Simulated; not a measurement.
# Se5B2Tl2, r2SCAN: a self-consistent calculation at fixed positions

Program: an electronic-structure code (development build), plane waves with its own PAW datasets. The cell is a crystal's, with a point defect. It was generated, and needn't be a real material.

## Input

Lengths are in Å, energies in eV and positions fractional. Keys for the starting density, mixing and convergence are left out.

```yaml
crystal:
  lattice:
    - [-2.805045, 0.199634, 6.491413]
    - [6.088533, -0.003699, 0.005221]
    - [1.638112, 6.071809, 3.434708]
  atoms:
    - { symbol: Se, position: [0.076617, 0.107802, 0.874556] }
    - { symbol: Se, position: [0.960306, 0.455113, 0.120532] }
    - { symbol: B, position: [0.730348, 0.806811, 0.057492] }
    - { symbol: B, position: [0.781273, 0.344412, 0.940902] }
    - { symbol: Se, position: [0.519304, 0.949907, 0.109386] }
    - { symbol: Se, position: [0.707615, 0.576, 0.318058] }
    - { symbol: Se, position: [0.01973, 0.410667, 0.661643] }
    - { symbol: Tl, position: [0.108426, 0.123325, 0.351639] }
    - { symbol: Tl, position: [0.466672, 0.930448, 0.670183] }
kpoints:
  mp_grid: { grid: [3, 4, 3], shift: [0.5, 0.0, 0.0] }
magnetization:
  spin_polarized: false
scf:
  occupations: { method: fermi_dirac }
  lower_state_search: "off"
hamiltonian:
  pseudopotentials: { kind: paw }
  xc: r2scan
basis:
  ecutwfc: 500
```

## Result

- Free energy: -50619.7372 eV per cell, -5624.4152 eV per atom (its zero depends on the PAW datasets)
- Energy extrapolated to zero smearing: -50619.7211 eV per cell
- Valence electrons: 112
- k-points at the start of the run: 19
- Spin: not polarised

Electrons near each atom are the smooth valence density's integral over a sphere (radii in Å: Se 1.40, B 1.15, Tl 1.40). The spheres may overlap, only waves up to 11 Å⁻¹ are summed, and the values aren't ionic charges.

| Atom | Electrons |
|---|---|
| Se 1 | 15.17 |
| Se 2 | 15.12 |
| B 3 | 2.91 |
| B 4 | 2.87 |
| Se 5 | 15.28 |
| Se 6 | 15.20 |
| Se 7 | 15.27 |
| Tl 8 | 11.15 |
| Tl 9 | 11.14 |

Long-wave Fourier components of the smooth valence density, as its integral over the cell times exp(-iG·r), in electrons:

| h k l | d, Å | Re | Im |
|---|---|---|---|
| 0 0 1 | 5.965 | 11.0 | -8.73 |
| 1 0 1 | 5.851 | 21.0 | 12.3 |
| 1 0 0 | 5.556 | 20.4 | 6.37 |
| 1 -1 0 | 5.430 | -14.2 | 11.0 |
| 0 1 1 | 5.108 | 20.2 | 9.09 |
| 0 1 0 | 5.017 | 2.59 | -11.7 |
| 1 -1 1 | 4.075 | -22.7 | -2.81 |
| 1 -1 -1 | 3.959 | 4.88 | 11.4 |
| 1 1 1 | 3.589 | -10.1 | 5.54 |
| 1 0 2 | 3.487 | 0.70 | 8.77 |
| 2 -1 1 | 3.372 | -2.86 | -16.0 |
| 1 0 -1 | 3.301 | -13.6 | -6.30 |
| 2 -1 0 | 3.281 | 21.0 | 1.86 |
| 0 1 2 | 3.277 | 14.4 | 8.42 |

This state isn't known to be the ground state.
